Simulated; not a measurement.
# GeSeMnNa3OBr, r2SCAN: a self-consistent calculation at fixed positions

Program: an electronic-structure code (development build), plane waves with its own PAW datasets. The cell is a stack of two films. It was generated, and needn't be a real material.

## Input

Lengths are in Å, energies in eV and positions fractional. Keys for the starting density, mixing and convergence are left out.

```yaml
crystal:
  lattice:
    - [4.543094, 0.005929, 0.032107]
    - [-0.005929, -4.558006, 0.023613]
    - [0.057366, -0.04219, 8.131351]
  atoms:
    - { symbol: Ge, position: [0.86473, 0.442264, 0.297054] }
    - { symbol: Se, position: [0.362609, 0.916742, 0.280688] }
    - { symbol: Mn, position: [0.355746, 0.417477, 0.089968] }
    - { symbol: Na, position: [0.581408, 0.134764, 0.533209] }
    - { symbol: Na, position: [0.094594, 0.113697, 0.843128] }
    - { symbol: Na, position: [0.549605, 0.645685, 0.834798] }
    - { symbol: O, position: [0.56844, 0.122327, 0.837859] }
    - { symbol: Br, position: [0.07101, 0.633048, 0.522325] }
kpoints:
  mp_grid: { grid: [4, 4, 3], shift: [0.0, 0.5, 0.0] }
magnetization:
  spin_polarized: true
scf:
  occupations: { method: cold, width: 0.1187 }
hamiltonian:
  pseudopotentials: { kind: paw }
  xc: r2scan
basis:
  ecutwfc: 500
```

## Result

- Free energy: -21511.9547 eV per cell, -2688.9943 eV per atom (its zero depends on the PAW datasets)
- Energy extrapolated to zero smearing: -21511.9565 eV per cell
- Valence electrons: 85
- k-points at the start of the run: 24
- Spin: collinear
- Total spin moment of the cell: about 4.5 μB

Electrons near each atom are the smooth valence density's integral over a sphere (radii in Å: Ge 1.40, Se 1.40, Mn 1.40, Na 1.40, O 0.95, Br 1.40). The spheres may overlap, only waves up to 11 Å⁻¹ are summed, and the values aren't ionic charges. The spin moments are the program's own, from other spheres that don't overlap.

| Atom | Electrons | Spin moment, μB |
|---|---|---|
| Ge 1 | 12.86 | -0.10 |
| Se 2 | 15.05 | 0.04 |
| Mn 3 | 13.82 | 4.17 |
| Na 4 | 8.44 | 0.00 |
| Na 5 | 8.44 | 0.01 |
| Na 6 | 8.48 | 0.01 |
| O 7 | 5.57 | 0.05 |
| Br 8 | 6.29 | 0.00 |

Long-wave Fourier components of the smooth valence density, as its integral over the cell times exp(-iG·r), in electrons:

| h k l | d, Å | Re | Im |
|---|---|---|---|
| 0 0 1 | 8.130 | 2.88 | -13.0 |
| 0 1 0 | 4.558 | -2.97 | -8.72 |
| 1 0 0 | 4.543 | -17.1 | -9.08 |
| 0 0 2 | 4.065 | -14.1 | 14.0 |
| 0 1 1 | 3.994 | -4.66 | 4.81 |
| 1 0 1 | 3.990 | -14.4 | -10.9 |
| 0 1 -1 | 3.958 | -9.13 | -13.5 |
| 1 0 -1 | 3.942 | 0.61 | -9.26 |
| 1 -1 0 | 3.222 | -11.4 | -4.79 |
| 1 1 0 | 3.213 | -4.20 | -8.74 |
| 1 0 2 | 3.051 | -8.80 | 3.40 |
| 0 1 2 | 3.050 | -8.30 | 3.48 |
| 0 1 -2 | 3.018 | -0.62 | -15.8 |
| 1 0 -2 | 3.008 | 6.04 | -4.21 |

This state isn't known to be the ground state.
